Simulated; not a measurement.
# RhBrF2, a composed functional: a self-consistent calculation at fixed positions

Program: an electronic-structure code (development build), plane waves with its own PAW datasets. The system is an isolated atom, molecule or cluster in a periodic box.

## Input

Lengths are in Å, energies in eV and positions fractional. Keys for the starting density, mixing and convergence are left out.

```yaml
crystal:
  lattice:
    - [9.295466, 0.0, 0.0]
    - [0.0, 11.889583, 0.0]
    - [0.0, 0.0, 11.119749]
  atoms:
    - { symbol: Rh, position: [0.482669013, 0.430717735, 0.498472668] }
    - { symbol: Br, position: [0.439005911, 0.657706878, 0.481790773] }
    - { symbol: F, position: [0.437818018, 0.342293122, 0.365990506] }
    - { symbol: F, position: [0.562181982, 0.372143136, 0.634009494] }
kpoints:
  mp_grid: { grid: [1, 1, 1], shift: [0, 0, 0] }
magnetization:
  spin_polarized: false
scf:
  occupations: { method: gaussian, width: 0.0716 }
hamiltonian:
  pseudopotentials: { kind: paw }
  xc: { exchange: pbesol, correlation: pbesol, exx: { coeff: 0.208 } }
basis:
  ecutwfc: 420
```

## Result

- Free energy: -10703.5590 eV per cell, -2675.8897 eV per atom (its zero depends on the PAW datasets)
- Valence electrons: 38
- k-points at the start of the run: 1
- Spin: not polarised

Electrons near each atom are the smooth valence density's integral over a sphere (radii in Å: Rh 1.40, Br 1.40, F 0.96). The spheres may overlap, only waves up to 11 Å⁻¹ are summed, and the values aren't ionic charges.

| Atom | Electrons |
|---|---|
| Rh 1 | 16.24 |
| Br 2 | 5.88 |
| F 3 | 6.65 |
| F 4 | 6.68 |

Long-wave Fourier components of the smooth valence density, as its integral over the cell times exp(-iG·r), in electrons:

| h k l | d, Å | Re | Im |
|---|---|---|---|
| 0 1 0 | 11.890 | -27.0 | -12.0 |
| 0 0 1 | 11.120 | -31.9 | -0.93 |
| 1 0 0 | 9.296 | -34.4 | -4.11 |
| 0 1 1 | 8.121 | 23.1 | 8.18 |
| 0 1 -1 | 8.121 | 23.2 | 8.60 |
| 1 1 0 | 7.323 | 25.5 | 13.8 |
| 1 -1 0 | 7.323 | 23.7 | -9.06 |
| 1 0 1 | 7.132 | 24.8 | 4.68 |
| 1 0 -1 | 7.132 | 33.0 | 3.07 |
| 1 1 1 | 6.116 | -19.5 | -7.54 |
| 1 1 -1 | 6.116 | -24.7 | -13.5 |
| 1 -1 1 | 6.116 | -17.9 | 3.19 |
| 1 -1 -1 | 6.116 | -22.7 | 8.34 |
| 0 2 0 | 5.945 | 4.28 | 18.6 |

This state isn't known to be the ground state.
